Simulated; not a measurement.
# Ca2Mg2C4O11, a composed functional: a self-consistent calculation at fixed positions

Program: an electronic-structure code (development build), plane waves with its own PAW datasets. The cell is a crystal's, with a point defect. It was generated, and needn't be a real material.

## Input

Lengths are in Å, energies in eV and positions fractional. Keys for the starting density, mixing and convergence are left out.

```yaml
crystal:
  lattice:
    - [7.179567, 4.164744, -0.133093]
    - [-2.350403, 4.090636, -0.087858]
    - [-2.396894, 1.224126, 5.44428]
  atoms:
    - { symbol: Ca, position: [0.996005, 0.970283, 0.978287] }
    - { symbol: Ca, position: [0.500782, 0.493674, 0.006361] }
    - { symbol: Mg, position: [0.255811, 0.237187, 0.512409] }
    - { symbol: Mg, position: [0.740213, 0.770386, 0.479066] }
    - { symbol: C, position: [0.10668, 0.630499, 0.715234] }
    - { symbol: C, position: [0.61368, 0.127924, 0.736253] }
    - { symbol: C, position: [0.378323, 0.848682, 0.274843] }
    - { symbol: C, position: [0.883956, 0.360469, 0.255916] }
    - { symbol: O, position: [0.242718, 0.431129, 0.755102] }
    - { symbol: O, position: [0.742135, 0.954974, 0.738068] }
    - { symbol: O, position: [0.629916, 0.413921, 0.737377] }
    - { symbol: O, position: [0.469491, 0.023939, 0.774713] }
    - { symbol: O, position: [0.979608, 0.53023, 0.733012] }
    - { symbol: O, position: [0.262556, 0.03606, 0.236096] }
    - { symbol: O, position: [0.761553, 0.539122, 0.272556] }
    - { symbol: O, position: [0.356879, 0.590147, 0.270293] }
    - { symbol: O, position: [0.85805, 0.105216, 0.285157] }
    - { symbol: O, position: [0.018427, 0.475875, 0.277995] }
    - { symbol: O, position: [0.510936, 0.999166, 0.258458] }
kpoints:
  mp_grid: { grid: [3, 4, 4], shift: [0.0, 0.5, 0.0] }
magnetization:
  spin_polarized: false
scf:
  occupations: { method: gaussian, width: 0.1061 }
  lower_state_search: "off"
hamiltonian:
  pseudopotentials: { kind: paw }
  xc:
    exchange: { pbe: { weight: 1.0, kappa: 1.073, mu: 0.1157 } }
    correlation: lda
total_charge: -2
basis:
  ecutwfc: 420
```

## Result

- Free energy: -14693.4566 eV per cell, -773.3398 eV per atom (its zero depends on the PAW datasets)
- Energy extrapolated to zero smearing: -14693.4414 eV per cell
- Valence electrons: 124
- k-points at the start of the run: 24
- Spin: not polarised

Electrons near each atom are the smooth valence density's integral over a sphere (radii in Å: Ca 1.40, Mg 1.40, C 1.06, O 0.95). The spheres may overlap, only waves up to 11 Å⁻¹ are summed, and the values aren't ionic charges.

| Atom | Electrons |
|---|---|
| Ca 1 | 8.58 |
| Ca 2 | 8.66 |
| Mg 3 | 9.41 |
| Mg 4 | 9.70 |
| C 5 | 5.40 |
| C 6 | 5.47 |
| C 7 | 6.39 |
| C 8 | 6.44 |
| O 9 | 5.92 |
| O 10 | 5.98 |
| O 11 | 5.92 |
| O 12 | 5.98 |
| O 13 | 6.18 |
| O 14 | 6.14 |
| O 15 | 5.98 |
| O 16 | 6.09 |
| O 17 | 6.20 |
| O 18 | 6.11 |
| O 19 | 6.02 |

Long-wave Fourier components of the smooth valence density, as its integral over the cell times exp(-iG·r), in electrons:

| h k l | d, Å | Re | Im |
|---|---|---|---|
| 1 0 0 | 7.984 | -4.64 | 3.80 |
| 0 0 1 | 5.461 | -6.80 | -4.78 |
| 1 0 -1 | 5.223 | 0.77 | 0.20 |
| 0 1 0 | 4.388 | -3.07 | -2.92 |
| 0 1 1 | 4.273 | 4.41 | -2.13 |
| 1 1 0 | 4.027 | -14.8 | 3.50 |
| 1 0 1 | 4.023 | -3.53 | -3.86 |
| 2 0 0 | 3.992 | -3.80 | 6.39 |
| 1 -1 -1 | 3.957 | -2.22 | -5.94 |
| 2 0 -1 | 3.749 | 6.20 | -2.78 |
| 1 -1 0 | 3.686 | 5.35 | 2.20 |
| 1 1 1 | 3.603 | 2.53 | -4.28 |
| 2 1 0 | 3.120 | -2.25 | 5.92 |
| 2 -1 -1 | 3.096 | 4.66 | -3.95 |

This state isn't known to be the ground state.
